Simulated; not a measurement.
# Cr2Mn2Se10, r2SCAN: a self-consistent calculation at fixed positions

Program: an electronic-structure code (development build), plane waves with its own PAW datasets. The cell is a known structure type with other elements put in, at an estimated volume. It was generated, and needn't be a real material.

## Input

Lengths are in Å, energies in eV and positions fractional. Keys for the starting density, mixing and convergence are left out.

```yaml
crystal:
  lattice:
    - [5.500325, 3.907243, 0.0]
    - [5.500325, -3.907243, 0.0]
    - [3.94134, 0.0, -8.278063]
  atoms:
    - { symbol: Cr, position: [0.0, 0.0, 0.0] }
    - { symbol: Cr, position: [0.0, 0.0, 0.5] }
    - { symbol: Mn, position: [0.4993, 0.5007, 0.75] }
    - { symbol: Mn, position: [0.5007, 0.4993, 0.25] }
    - { symbol: Se, position: [0.8943, 0.1057, 0.75] }
    - { symbol: Se, position: [0.1057, 0.8943, 0.25] }
    - { symbol: Se, position: [0.7407, 0.3203, 0.0293] }
    - { symbol: Se, position: [0.6797, 0.2593, 0.4707] }
    - { symbol: Se, position: [0.2593, 0.6797, 0.9707] }
    - { symbol: Se, position: [0.3203, 0.7407, 0.5293] }
    - { symbol: Se, position: [0.2853, 0.2079, 0.897] }
    - { symbol: Se, position: [0.7921, 0.7147, 0.603] }
    - { symbol: Se, position: [0.7147, 0.7921, 0.103] }
    - { symbol: Se, position: [0.2079, 0.2853, 0.397] }
kpoints:
  mp_grid: { grid: [3, 3, 2], shift: [0.0, 0.0, 0.5] }
magnetization:
  spin_polarized: false
scf:
  occupations: { method: fermi_dirac }
  lower_state_search: "off"
hamiltonian:
  pseudopotentials: { kind: paw }
  xc: r2scan
basis:
  ecutwfc: 500
```

## Result

- Free energy: -69348.4560 eV per cell, -4953.4611 eV per atom (its zero depends on the PAW datasets)
- Energy extrapolated to zero smearing: -69348.0909 eV per cell
- Valence electrons: 218
- k-points at the start of the run: 6
- Spin: not polarised

Electrons near each atom are the smooth valence density's integral over a sphere (radii in Å: Cr 1.40, Mn 1.40, Se 1.40). The spheres may overlap, only waves up to 11 Å⁻¹ are summed, and the values aren't ionic charges.

| Atom | Electrons |
|---|---|
| Cr 1 | 13.67 |
| Cr 2 | 13.67 |
| Mn 3 | 14.14 |
| Mn 4 | 14.14 |
| Se 5 | 14.95 |
| Se 6 | 14.95 |
| Se 7 | 14.93 |
| Se 8 | 14.93 |
| Se 9 | 14.93 |
| Se 10 | 14.93 |
| Se 11 | 14.81 |
| Se 12 | 14.81 |
| Se 13 | 14.81 |
| Se 14 | 14.81 |

Long-wave Fourier components of the smooth valence density, as its integral over the cell times exp(-iG·r), in electrons:

| h k l | d, Å | Re | Im |
|---|---|---|---|
| 1 0 0 | 6.141 | 7.83 | 0.00 |
| 0 1 0 | 6.141 | 7.83 | 0.00 |
| 1 0 1 | 5.712 | -7.81 | 0.00 |
| 0 1 1 | 5.712 | 7.81 | 0.00 |
| 1 1 0 | 4.966 | 72.3 | 0.00 |
| 0 1 -1 | 4.404 | -6.06 | 0.00 |
| 1 0 -1 | 4.404 | 6.06 | 0.00 |
| 1 1 2 | 4.185 | -2.00 | 0.00 |
| 0 0 2 | 4.139 | 33.9 | 0.00 |
| 1 0 2 | 3.954 | 62.0 | 0.00 |
| 0 1 2 | 3.954 | 62.0 | 0.00 |
| 1 -1 0 | 3.907 | 51.2 | 0.00 |
| 1 -1 1 | 3.533 | -14.2 | 0.00 |
| 1 -1 -1 | 3.533 | 14.2 | 0.00 |

This state isn't known to be the ground state.
